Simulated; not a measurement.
# RbDyCs2F6, PBE: a self-consistent calculation at fixed positions

Program: an electronic-structure code (development build), plane waves with its own PAW datasets. The cell is strained, with displaced atoms. It was generated, and needn't be a real material.

## Input

Lengths are in Å, energies in eV and positions fractional. Keys for the starting density, mixing and convergence are left out.

```yaml
crystal:
  lattice:
    - [0.057288, 4.871858, 4.829228]
    - [4.928717, 0.006813, 4.879703]
    - [4.844032, 4.837649, 0.091497]
  atoms:
    - { symbol: Rb, position: [0.511916, 0.525326, 0.505524] }
    - { symbol: Dy, position: [0.980735, 0.019942, 0.006838] }
    - { symbol: Cs, position: [0.222597, 0.257628, 0.257077] }
    - { symbol: Cs, position: [0.737419, 0.744266, 0.744509] }
    - { symbol: F, position: [0.781583, 0.259053, 0.217551] }
    - { symbol: F, position: [0.204181, 0.769911, 0.259251] }
    - { symbol: F, position: [0.213816, 0.744791, 0.794858] }
    - { symbol: F, position: [0.802534, 0.217229, 0.761928] }
    - { symbol: F, position: [0.243096, 0.205275, 0.759715] }
    - { symbol: F, position: [0.794764, 0.778829, 0.208031] }
kpoints:
  mp_grid: { grid: [3, 3, 3], shift: [0.0, 0.0, 0.0] }
magnetization:
  spin_polarized: false
scf:
  occupations: { method: fermi_dirac }
  lower_state_search: "off"
hamiltonian:
  pseudopotentials: { kind: paw }
  xc: pbe
basis:
  ecutwfc: 420
```

## Result

- Free energy: -30075.3016 eV per cell, -3007.5302 eV per atom (its zero depends on the PAW datasets)
- Energy extrapolated to zero smearing: -30074.8784 eV per cell
- Valence electrons: 89
- k-points at the start of the run: 14
- Spin: not polarised

Electrons near each atom are the smooth valence density's integral over a sphere (radii in Å: Rb 1.40, Dy 1.40, Cs 1.40, F 0.96). The spheres may overlap, only waves up to 11 Å⁻¹ are summed, and the values aren't ionic charges.

| Atom | Electrons |
|---|---|
| Rb 1 | 7.53 |
| Dy 2 | 18.07 |
| Cs 3 | 6.68 |
| Cs 4 | 6.68 |
| F 5 | 6.70 |
| F 6 | 6.68 |
| F 7 | 6.68 |
| F 8 | 6.73 |
| F 9 | 6.69 |
| F 10 | 6.73 |

Long-wave Fourier components of the smooth valence density, as its integral over the cell times exp(-iG·r), in electrons:

| h k l | d, Å | Re | Im |
|---|---|---|---|
| 1 1 1 | 5.648 | 15.4 | 1.06 |
| 0 1 0 | 5.637 | 14.0 | -0.69 |
| 1 0 0 | 5.559 | 19.4 | 2.19 |
| 0 0 1 | 5.506 | 14.8 | -0.39 |
| 0 1 1 | 4.856 | 23.9 | -1.49 |
| 1 0 1 | 4.851 | 25.0 | -0.29 |
| 1 1 0 | 4.807 | 24.7 | -1.77 |
| 1 2 1 | 3.468 | 15.2 | -3.97 |
| 1 -1 0 | 3.442 | 15.2 | 3.09 |
| 2 1 1 | 3.429 | 15.8 | 2.56 |
| 1 1 2 | 3.422 | 14.4 | 1.91 |
| 0 1 -1 | 3.400 | 14.8 | -2.10 |
| 1 0 -1 | 3.367 | 15.3 | 5.37 |
| 0 2 1 | 2.952 | 13.8 | -1.42 |

This state isn't known to be the ground state.
